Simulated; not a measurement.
# Mg2Ti2O6, PBE +U: a self-consistent calculation at fixed positions

Program: an electronic-structure code (development build), plane waves with its own PAW datasets. The cell matches entry 9003758 of the Crystallography Open Database, at 0.974 times its volume per atom.

## Input

Lengths are in Å, energies in eV and positions fractional. Keys for the starting density, mixing and convergence are left out.

```yaml
crystal:
  lattice:
    - [2.50493153, 1.4462188, 4.59221257]
    - [-2.50493153, 1.4462188, 4.59221257]
    - [0.0, -2.89244751, 4.59221257]
  atoms:
    - { symbol: Mg, position: [0.35563, 0.35563, 0.35563] }
    - { symbol: Mg, position: [0.64437, 0.64437, 0.64437] }
    - { symbol: Ti, position: [0.14496, 0.14496, 0.14496] }
    - { symbol: Ti, position: [0.85504, 0.85504, 0.85504] }
    - { symbol: O, position: [0.56231, 0.95231, 0.22461] }
    - { symbol: O, position: [0.22461, 0.56231, 0.95231] }
    - { symbol: O, position: [0.95231, 0.22461, 0.56231] }
    - { symbol: O, position: [0.43769, 0.04769, 0.77539] }
    - { symbol: O, position: [0.77539, 0.43769, 0.04769] }
    - { symbol: O, position: [0.04769, 0.77539, 0.43769] }
kpoints:
  mp_grid: { grid: [4, 4, 4], shift: [0.5, 0.5, 0.5] }
magnetization:
  spin_polarized: true
scf:
  occupations: { method: fermi_dirac }
hamiltonian:
  pseudopotentials: { kind: paw }
  xc: pbe
  hubbard:
    projectors: all-electron-ortho-atomic
    sites: [{ species: Ti, l: d, u_eff: 6.32 }]
basis:
  ecutwfc: 420
```

## Result

- Free energy: -12255.4552 eV per cell, -1225.5455 eV per atom (its zero depends on the PAW datasets)
- Energy extrapolated to zero smearing: -12255.4552 eV per cell
- Valence electrons: 80
- k-points at the start of the run: 12
- Spin: collinear, with every site's spin moment under 0.01 μB

Electrons near each atom are the smooth valence density's integral over a sphere (radii in Å: Mg 1.40, Ti 1.40, O 0.95). The spheres may overlap, only waves up to 11 Å⁻¹ are summed, and the values aren't ionic charges.

| Atom | Electrons |
|---|---|
| Mg 1 | 9.71 |
| Mg 2 | 9.71 |
| Ti 3 | 12.15 |
| Ti 4 | 12.15 |
| O 5 | 5.84 |
| O 6 | 5.84 |
| O 7 | 5.84 |
| O 8 | 5.84 |
| O 9 | 5.84 |
| O 10 | 5.84 |

Long-wave Fourier components of the smooth valence density, as its integral over the cell times exp(-iG·r), in electrons:

| h k l | d, Å | Re | Im |
|---|---|---|---|
| 1 1 1 | 4.592 | -3.84 | 0.00 |
| 0 0 1 | 4.138 | 2.76 | 0.00 |
| 0 1 0 | 4.138 | 2.76 | 0.00 |
| 1 0 0 | 4.138 | 2.76 | 0.00 |
| 0 1 1 | 3.671 | -11.0 | 0.00 |
| 1 0 1 | 3.671 | -11.0 | 0.00 |
| 1 1 0 | 3.671 | -11.0 | 0.00 |
| 1 1 2 | 2.697 | -20.9 | 0.00 |
| 1 2 1 | 2.697 | -20.9 | 0.00 |
| 2 1 1 | 2.697 | -20.9 | 0.00 |
| 0 1 -1 | 2.505 | 13.8 | 0.00 |
| 1 0 -1 | 2.505 | 13.8 | 0.00 |
| 1 -1 0 | 2.505 | 13.8 | 0.00 |
| 1 2 2 | 2.326 | -0.67 | 0.00 |

This state isn't known to be the ground state.
